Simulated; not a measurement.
# Cr2O8V2, PBE +U: a self-consistent calculation at fixed positions

Program: an electronic-structure code (development build), plane waves with its own PAW datasets. The cell matches entry 1537316 of the Crystallography Open Database, at 1.000 times its volume per atom.

## Input

Lengths are in Å, energies in eV and positions fractional. Keys for the starting density, mixing and convergence are left out.

```yaml
crystal:
  lattice:
    - [2.78403698, 4.10405452, 0.0]
    - [2.78403698, -4.10405452, 0.0]
    - [0.0, 0.0, -5.9770794]
  atoms:
    - { symbol: Cr, position: [0.0, 0.0, 0.0] }
    - { symbol: Cr, position: [0.0, 0.0, 0.5] }
    - { symbol: O, position: [0.241, 0.759, 0.974] }
    - { symbol: O, position: [0.759, 0.241, 0.474] }
    - { symbol: O, position: [0.759, 0.241, 0.026] }
    - { symbol: O, position: [0.241, 0.759, 0.526] }
    - { symbol: O, position: [0.726, 0.776, 0.75] }
    - { symbol: O, position: [0.274, 0.224, 0.25] }
    - { symbol: O, position: [0.776, 0.726, 0.25] }
    - { symbol: O, position: [0.224, 0.274, 0.75] }
    - { symbol: V, position: [0.355, 0.645, 0.75] }
    - { symbol: V, position: [0.645, 0.355, 0.25] }
kpoints:
  mp_grid: { grid: [4, 4, 3], shift: [0.0, 0.0, 0.0] }
magnetization:
  spin_polarized: true
scf:
  occupations: { method: fermi_dirac }
hamiltonian:
  pseudopotentials: { kind: paw }
  xc: pbe
  hubbard:
    projectors: all-electron-ortho-atomic
    sites:
      - { species: Cr, l: d, u_eff: 6.77 }
      - { species: V, l: d, u_eff: 3.23 }
basis:
  ecutwfc: 420
```

## Result

- Free energy: -17111.3359 eV per cell, -1425.9447 eV per atom (its zero depends on the PAW datasets)
- Energy extrapolated to zero smearing: -17111.3359 eV per cell
- Valence electrons: 102
- k-points at the start of the run: 26 (the crystal's symmetry wasn't imposed)
- Spin: collinear
- Total spin moment of the cell: about 0.0 μB

Electrons near each atom are the smooth valence density's integral over a sphere (radii in Å: Cr 1.40, O 0.95, V 1.40). The spheres may overlap, only waves up to 11 Å⁻¹ are summed, and the values aren't ionic charges. The spin moments are the program's own, from other spheres that don't overlap.

| Atom | Electrons | Spin moment, μB |
|---|---|---|
| Cr 1 | 13.62 | -2.53 |
| Cr 2 | 13.62 | 2.53 |
| O 3 | 5.80 | 0.04 |
| O 4 | 5.80 | -0.04 |
| O 5 | 5.80 | 0.04 |
| O 6 | 5.80 | -0.04 |
| O 7 | 5.82 | 0.00 |
| O 8 | 5.82 | 0.00 |
| O 9 | 5.82 | 0.00 |
| O 10 | 5.82 | 0.00 |
| V 11 | 15.39 | 0.00 |
| V 12 | 15.39 | 0.00 |

Long-wave Fourier components of the smooth valence density, as its integral over the cell times exp(-iG·r), in electrons:

| h k l | d, Å | Re | Im |
|---|---|---|---|
| 0 1 0 | 4.608 | 11.3 | 0.00 |
| 1 0 0 | 4.608 | 11.3 | 0.00 |
| 1 -1 0 | 4.104 | 15.6 | 0.00 |
| 0 1 1 | 3.649 | -17.7 | 0.00 |
| 0 1 -1 | 3.649 | 17.7 | 0.00 |
| 1 0 1 | 3.649 | 17.7 | 0.00 |
| 1 0 -1 | 3.649 | -17.7 | 0.00 |
| 1 -1 1 | 3.383 | -22.5 | 0.00 |
| 1 -1 -1 | 3.383 | 22.5 | 0.00 |
| 0 0 2 | 2.989 | 0.91 | 0.00 |
| 1 1 0 | 2.784 | 32.8 | 0.00 |
| 0 1 2 | 2.507 | 25.8 | 0.00 |
| 0 1 -2 | 2.507 | 25.8 | 0.00 |
| 1 0 2 | 2.507 | 25.8 | 0.00 |

This state isn't known to be the ground state.
